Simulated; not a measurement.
# K2Se4Nb2, a composed functional: a self-consistent calculation at fixed positions

Program: an electronic-structure code (development build), plane waves with its own PAW datasets. The cell is strained, with displaced atoms. It was generated, and needn't be a real material.

## Input

Lengths are in Å, energies in eV and positions fractional. Keys for the starting density, mixing and convergence are left out.

```yaml
crystal:
  lattice:
    - [3.478729, 0.008937, -0.018452]
    - [-1.731624, 2.994521, 0.005071]
    - [-0.090352, -0.023495, 17.282208]
  atoms:
    - { symbol: K, position: [0.091501, 0.958291, 0.006439] }
    - { symbol: K, position: [0.938525, 0.000136, 0.493223] }
    - { symbol: Se, position: [0.392436, 0.704128, 0.156629] }
    - { symbol: Se, position: [0.619559, 0.233251, 0.631298] }
    - { symbol: Se, position: [0.297554, 0.624142, 0.367255] }
    - { symbol: Se, position: [0.677972, 0.320093, 0.855153] }
    - { symbol: Nb, position: [0.035679, 0.048455, 0.251031] }
    - { symbol: Nb, position: [0.999811, 0.052078, 0.742837] }
kpoints:
  mp_grid: { grid: [6, 6, 1], shift: [0.0, 0.0, 0.5] }
magnetization:
  spin_polarized: false
scf:
  occupations: { method: fermi_dirac }
  lower_state_search: "off"
hamiltonian:
  pseudopotentials: { kind: paw }
  xc: { exchange: { rpw86: 0.42, rpbe: 0.58 }, correlation: pbe }
basis:
  ecutwfc: 420
```

## Result

- Free energy: -34193.4912 eV per cell, -4274.1864 eV per atom (its zero depends on the PAW datasets)
- Energy extrapolated to zero smearing: -34193.4746 eV per cell
- Valence electrons: 108
- k-points at the start of the run: 20
- Spin: not polarised

Electrons near each atom are the smooth valence density's integral over a sphere (radii in Å: K 1.40, Se 1.40, Nb 1.40). The spheres may overlap, only waves up to 11 Å⁻¹ are summed, and the values aren't ionic charges.

| Atom | Electrons |
|---|---|
| K 1 | 7.90 |
| K 2 | 7.99 |
| Se 3 | 15.26 |
| Se 4 | 15.11 |
| Se 5 | 15.10 |
| Se 6 | 15.05 |
| Nb 7 | 11.27 |
| Nb 8 | 11.10 |

Long-wave Fourier components of the smooth valence density, as its integral over the cell times exp(-iG·r), in electrons:

| h k l | d, Å | Re | Im |
|---|---|---|---|
| 0 0 1 | 17.281 | -3.57 | -1.51 |
| 0 0 2 | 8.641 | -19.8 | -0.15 |
| 0 0 3 | 5.761 | -2.85 | 1.64 |
| 0 0 4 | 4.320 | -15.8 | 4.11 |
| 0 0 5 | 3.456 | 11.3 | -2.30 |
| 1 0 0 | 3.016 | -2.21 | -2.37 |
| 1 -1 0 | 3.002 | -3.15 | 5.01 |
| 0 1 0 | 2.999 | 8.36 | -5.41 |
| 1 0 -1 | 2.976 | 27.1 | -0.07 |
| 1 0 1 | 2.966 | -28.7 | -0.86 |
| 1 -1 -1 | 2.962 | -24.7 | -1.96 |
| 0 1 -1 | 2.956 | -30.6 | -1.65 |
| 1 -1 1 | 2.954 | 26.4 | -11.9 |
| 0 1 1 | 2.953 | 29.4 | 8.34 |

This state isn't known to be the ground state.
